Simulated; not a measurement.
# Dy2Be2As2, a composed functional: a self-consistent calculation at fixed positions

Program: an electronic-structure code (development build), plane waves with its own PAW datasets. The cell is a known structure type with other elements put in, then strained and with its atoms displaced. It was generated, and needn't be a real material.

## Input

Lengths are in Å, energies in eV and positions fractional. Keys for the starting density, mixing and convergence are left out.

```yaml
crystal:
  lattice:
    - [4.074159, 0.01742, 0.061308]
    - [-2.021994, 3.451314, -0.092705]
    - [0.143609, -0.167834, 9.579571]
  atoms:
    - { symbol: Dy, position: [0.006433, 0.013878, 0.997239] }
    - { symbol: Dy, position: [0.99603, 0.993093, 0.498973] }
    - { symbol: Be, position: [0.340583, 0.674922, 0.748745] }
    - { symbol: Be, position: [0.67457, 0.335216, 0.255101] }
    - { symbol: As, position: [0.350259, 0.684487, 0.253612] }
    - { symbol: As, position: [0.657979, 0.306102, 0.751413] }
kpoints:
  mp_grid: { grid: [5, 5, 2], shift: [0.5, 0.0, 0.5] }
magnetization:
  spin_polarized: false
scf:
  occupations: { method: fermi_dirac, width: 0.0174 }
  lower_state_search: "off"
hamiltonian:
  pseudopotentials: { kind: paw }
  xc:
    exchange: { pbe: { weight: 1.0, kappa: 1.188, mu: 0.172 } }
    correlation: pbesol
basis:
  ecutwfc: 420
```

## Result

- Free energy: -30989.2694 eV per cell, -5164.8782 eV per atom (its zero depends on the PAW datasets)
- Energy extrapolated to zero smearing: -30989.2096 eV per cell
- Valence electrons: 74
- k-points at the start of the run: 25
- Spin: not polarised

Electrons near each atom are the smooth valence density's integral over a sphere (radii in Å: Dy 1.40, Be 1.31, As 1.40). The spheres may overlap, only waves up to 11 Å⁻¹ are summed, and the values aren't ionic charges.

| Atom | Electrons |
|---|---|
| Dy 1 | 17.80 |
| Dy 2 | 17.80 |
| Be 3 | 1.84 |
| Be 4 | 1.81 |
| As 5 | 14.13 |
| As 6 | 14.14 |

Long-wave Fourier components of the smooth valence density, as its integral over the cell times exp(-iG·r), in electrons:

| h k l | d, Å | Re | Im |
|---|---|---|---|
| 0 0 1 | 9.572 | -0.28 | 0.21 |
| 0 0 2 | 4.786 | 4.74 | 1.64 |
| 1 0 0 | 3.524 | 14.6 | 0.15 |
| 1 -1 0 | 3.495 | 14.8 | 1.09 |
| 0 1 0 | 3.458 | 18.7 | -0.82 |
| 1 -1 1 | 3.331 | 16.7 | -0.21 |
| 1 0 1 | 3.316 | -16.3 | -0.09 |
| 1 0 -1 | 3.298 | 16.5 | -1.17 |
| 0 1 -1 | 3.290 | -18.6 | -2.84 |
| 1 -1 -1 | 3.237 | -16.4 | 1.42 |
| 0 1 1 | 3.216 | 18.5 | -1.27 |
| 0 0 3 | 3.191 | 0.49 | 0.41 |
| 1 -1 2 | 2.884 | 35.8 | -0.01 |
| 0 1 -2 | 2.852 | 32.3 | -0.66 |

This state isn't known to be the ground state.
